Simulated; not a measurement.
# Li4Ti2Br8, PBE: a self-consistent calculation at fixed positions

Program: an electronic-structure code (development build), plane waves with its own PAW datasets. The cell is a known structure type with other elements put in, then strained and with its atoms displaced. It was generated, and needn't be a real material.

## Input

Lengths are in Å, energies in eV and positions fractional. Keys for the starting density, mixing and convergence are left out.

```yaml
crystal:
  lattice:
    - [-7.76028, 0.020724, -0.045142]
    - [3.592232, -3.844968, 5.370711]
    - [-3.530563, 3.861578, 5.34171]
  atoms:
    - { symbol: Li, position: [0.779342, 0.826611, 0.784343] }
    - { symbol: Li, position: [0.250992, 0.200286, 0.184347] }
    - { symbol: Li, position: [0.014784, 0.513679, 0.50546] }
    - { symbol: Li, position: [0.489343, 0.481938, 0.52841] }
    - { symbol: Ti, position: [0.49415, 0.001912, 0.510021] }
    - { symbol: Ti, position: [0.005028, 0.508849, 0.998798] }
    - { symbol: Br, position: [0.998288, 0.265791, 0.744035] }
    - { symbol: Br, position: [0.494263, 0.72472, 0.287643] }
    - { symbol: Br, position: [0.017372, 0.747801, 0.240736] }
    - { symbol: Br, position: [0.532127, 0.257443, 0.736369] }
    - { symbol: Br, position: [0.036514, 0.304951, 0.230405] }
    - { symbol: Br, position: [0.526618, 0.253204, 0.259824] }
    - { symbol: Br, position: [0.998587, 0.765593, 0.76614] }
    - { symbol: Br, position: [0.494343, 0.749861, 0.745166] }
kpoints:
  mp_grid: { grid: [3, 3, 3], shift: [0.5, 0.0, 0.5] }
magnetization:
  spin_polarized: false
scf:
  occupations: { method: fermi_dirac }
  lower_state_search: "off"
hamiltonian:
  pseudopotentials: { kind: paw }
  xc: pbe
basis:
  ecutwfc: 420
```

## Result

- Free energy: -28098.2400 eV per cell, -2007.0171 eV per atom (its zero depends on the PAW datasets)
- Energy extrapolated to zero smearing: -28098.0279 eV per cell
- Valence electrons: 92
- k-points at the start of the run: 14
- Spin: not polarised

Electrons near each atom are the smooth valence density's integral over a sphere (radii in Å: Li 1.40, Ti 1.40, Br 1.40). The spheres may overlap, only waves up to 11 Å⁻¹ are summed, and the values aren't ionic charges.

| Atom | Electrons |
|---|---|
| Li 1 | 3.61 |
| Li 2 | 3.15 |
| Li 3 | 2.74 |
| Li 4 | 2.73 |
| Ti 5 | 10.78 |
| Ti 6 | 10.83 |
| Br 7 | 6.14 |
| Br 8 | 6.13 |
| Br 9 | 6.14 |
| Br 10 | 6.15 |
| Br 11 | 6.26 |
| Br 12 | 6.23 |
| Br 13 | 6.27 |
| Br 14 | 6.23 |

Long-wave Fourier components of the smooth valence density, as its integral over the cell times exp(-iG·r), in electrons:

| h k l | d, Å | Re | Im |
|---|---|---|---|
| 1 -1 0 | 6.305 | -18.7 | -0.77 |
| 0 0 1 | 6.255 | -4.34 | 1.57 |
| 1 0 1 | 6.238 | 17.7 | -0.69 |
| 0 1 0 | 6.236 | -6.36 | 0.56 |
| 1 0 0 | 5.685 | 0.45 | -1.24 |
| 0 1 1 | 5.356 | -18.0 | 3.08 |
| 1 -1 1 | 5.247 | -0.18 | -0.64 |
| 1 -1 -1 | 3.919 | 2.47 | -0.76 |
| 1 1 1 | 3.878 | -2.57 | 2.48 |
| 2 -1 1 | 3.868 | -16.9 | 0.69 |
| 0 1 -1 | 3.844 | -9.07 | -2.27 |
| 1 -2 0 | 3.758 | 3.03 | -4.00 |
| 1 0 2 | 3.738 | -3.08 | -1.68 |
| 2 -1 0 | 3.400 | -2.82 | 0.72 |

This state isn't known to be the ground state.
